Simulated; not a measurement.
# Ba2BiO6Sb, r2SCAN with spin-orbit coupling: a self-consistent calculation at fixed positions

Program: an electronic-structure code (development build), plane waves with its own PAW datasets. The cell is a crystal's, with a point defect. It was generated, and needn't be a real material. It carries a charge of +1 e.

## Input

Lengths are in Å, energies in eV and positions fractional. Keys for the starting density, mixing and convergence are left out.

```yaml
crystal:
  lattice:
    - [-4.335448, 4.291733, 0.031299]
    - [4.309527, 0.005378, 4.255704]
    - [4.204982, 4.161268, 0.109923]
  atoms:
    - { symbol: Ba, position: [0.2033, 0.473982, 0.252279] }
    - { symbol: Ba, position: [0.755855, 0.500788, 0.744939] }
    - { symbol: Bi, position: [0.988696, 0.957873, 0.000479] }
    - { symbol: O, position: [0.455809, 0.961173, 0.557933] }
    - { symbol: Sb, position: [0.743017, 0.999782, 0.258051] }
    - { symbol: O, position: [0.28051, 0.001163, 0.262076] }
    - { symbol: O, position: [0.309454, 0.999187, 0.751218] }
    - { symbol: O, position: [0.726486, 0.981893, 0.72784] }
    - { symbol: O, position: [0.29381, 0.574293, 0.708671] }
    - { symbol: O, position: [0.718691, 0.456889, 0.276524] }
kpoints:
  mp_grid: { grid: [4, 4, 4], shift: [0.0, 0.5, 0.5] }
magnetization:
  noncollinear: true
  spin_orbit: true
scf:
  occupations: { method: gaussian, width: 0.0623 }
hamiltonian:
  pseudopotentials: { kind: paw_fr }
  xc: r2scan
total_charge: 1
basis:
  ecutwfc: 500
```

## Result

- Free energy: -34176.7402 eV per cell, -3417.6740 eV per atom (its zero depends on the PAW datasets)
- Energy extrapolated to zero smearing: -34176.7369 eV per cell
- Valence electrons: 85
- k-points at the start of the run: 32
- Spin: spinor wavefunctions, with every site's spin moment under 0.01 μB

Electrons near each atom are the smooth valence density's integral over a sphere (radii in Å: Ba 1.40, Bi 1.40, O 0.95, Sb 1.40). The spheres may overlap, only waves up to 11 Å⁻¹ are summed, and the values aren't ionic charges.

| Atom | Electrons |
|---|---|
| Ba 1 | 7.39 |
| Ba 2 | 7.39 |
| Bi 3 | 13.11 |
| O 4 | 5.33 |
| Sb 5 | 13.40 |
| O 6 | 5.44 |
| O 7 | 5.51 |
| O 8 | 5.48 |
| O 9 | 5.45 |
| O 10 | 5.54 |

Long-wave Fourier components of the smooth valence density, as the integral over the cell of the density times exp(-iG·r), in electrons:

| h k l | d, Å | Re | Im |
|---|---|---|---|
| 1 0 0 | 4.967 | 1.56 | 6.76 |
| 0 1 1 | 4.927 | 0.99 | -3.00 |
| 1 -1 0 | 4.917 | -0.18 | 4.34 |
| 0 0 1 | 4.758 | 2.12 | -4.86 |
| 1 -1 -1 | 4.268 | 8.69 | -0.58 |
| 1 0 1 | 4.223 | 20.5 | -3.24 |
| 0 1 0 | 4.214 | 20.7 | 4.46 |
| 2 -1 0 | 3.050 | 6.58 | 4.93 |
| 1 1 1 | 3.035 | 14.5 | 3.13 |
| 1 -2 -1 | 3.028 | 5.33 | -4.55 |
| 1 0 -1 | 2.970 | 5.50 | 4.74 |
| 0 1 2 | 2.956 | 4.83 | 0.57 |
| 1 -1 1 | 2.934 | 13.7 | -4.52 |
| 2 -2 -1 | 2.596 | 6.17 | -8.56 |

This state isn't known to be the ground state.
